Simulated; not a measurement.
# Yb2Mn4Sb4, a composed functional: a self-consistent calculation at fixed positions

Program: an electronic-structure code (development build), plane waves with its own PAW datasets. The cell is a slab in vacuum. It was generated, and needn't be a real material.

## Input

Lengths are in Å, energies in eV and positions fractional. Keys for the starting density, mixing and convergence are left out.

```yaml
crystal:
  lattice:
    - [4.518186, 0.0, 0.0]
    - [-0.05621, -7.530116, 0.0]
    - [0.0, 0.0, 23.48475554]
  atoms:
    - { symbol: Yb, position: [0.775935, 0.975867, 0.43793309] }
    - { symbol: Yb, position: [0.246424, 0.991567, 0.58809505] }
    - { symbol: Mn, position: [0.277624, 0.629573, 0.38840141] }
    - { symbol: Mn, position: [0.802028, 0.658755, 0.52866237] }
    - { symbol: Mn, position: [0.301884, 0.360584, 0.47282303] }
    - { symbol: Mn, position: [0.75179, 0.385952, 0.63756702] }
    - { symbol: Sb, position: [0.243834, 0.265554, 0.36193692] }
    - { symbol: Sb, position: [0.676902, 0.275693, 0.53281923] }
    - { symbol: Sb, position: [0.255747, 0.754814, 0.46895636] }
    - { symbol: Sb, position: [0.772083, 0.727451, 0.63806308] }
kpoints:
  mp_grid: { grid: [4, 3, 1], shift: [0.0, 0.0, 0.0] }
magnetization:
  spin_polarized: false
scf:
  occupations: { method: gaussian, width: 0.0817 }
  lower_state_search: "off"
hamiltonian:
  pseudopotentials: { kind: paw }
  xc: { exchange: { rpw86: 0.4, b88: 0.6 }, correlation: pbe }
efield:
  axis: 3
  dipole_correction: true
  amplitude: -0.252
basis:
  ecutwfc: 420
```

## Result

- Free energy: -69392.8596 eV per cell, -6939.2860 eV per atom (its zero depends on the PAW datasets)
- Energy extrapolated to zero smearing: -69392.7942 eV per cell
- Valence electrons: 168
- k-points at the start of the run: 7
- Spin: not polarised

Electrons near each atom are the smooth valence density's integral over a sphere (radii in Å: Yb 1.40, Mn 1.40, Sb 1.40). The spheres may overlap, only waves up to 11 Å⁻¹ are summed, and the values aren't ionic charges.

| Atom | Electrons |
|---|---|
| Yb 1 | 22.02 |
| Yb 2 | 21.94 |
| Mn 3 | 14.50 |
| Mn 4 | 14.21 |
| Mn 5 | 14.33 |
| Mn 6 | 14.06 |
| Sb 7 | 12.99 |
| Sb 8 | 13.32 |
| Sb 9 | 13.62 |
| Sb 10 | 13.16 |

Long-wave Fourier components of the smooth valence density, as the integral over the cell of the density times exp(-iG·r), in electrons:

| h k l | d, Å | Re | Im |
|---|---|---|---|
| 0 0 1 | 23.485 | -141 | 5.56 |
| 0 0 2 | 11.742 | 76.2 | -5.07 |
| 0 0 3 | 7.828 | -11.1 | -2.42 |
| 0 1 0 | 7.530 | 2.18 | 6.67 |
| 0 1 1 | 7.170 | -9.64 | -6.38 |
| 0 1 -1 | 7.170 | 0.42 | -7.65 |
| 0 1 2 | 6.339 | 11.8 | 4.95 |
| 0 1 -2 | 6.339 | 5.28 | 9.09 |
| 0 0 4 | 5.871 | -23.8 | 12.2 |
| 0 1 3 | 5.427 | -1.81 | -1.58 |
| 0 1 -3 | 5.427 | -12.3 | -7.94 |
| 0 0 5 | 4.697 | 22.7 | -17.9 |
| 0 1 4 | 4.630 | -17.9 | -1.60 |
| 0 1 -4 | 4.630 | 9.86 | 0.90 |

This state isn't known to be the ground state. Spin polarisation was switched off, and a magnetic state may lie much lower.
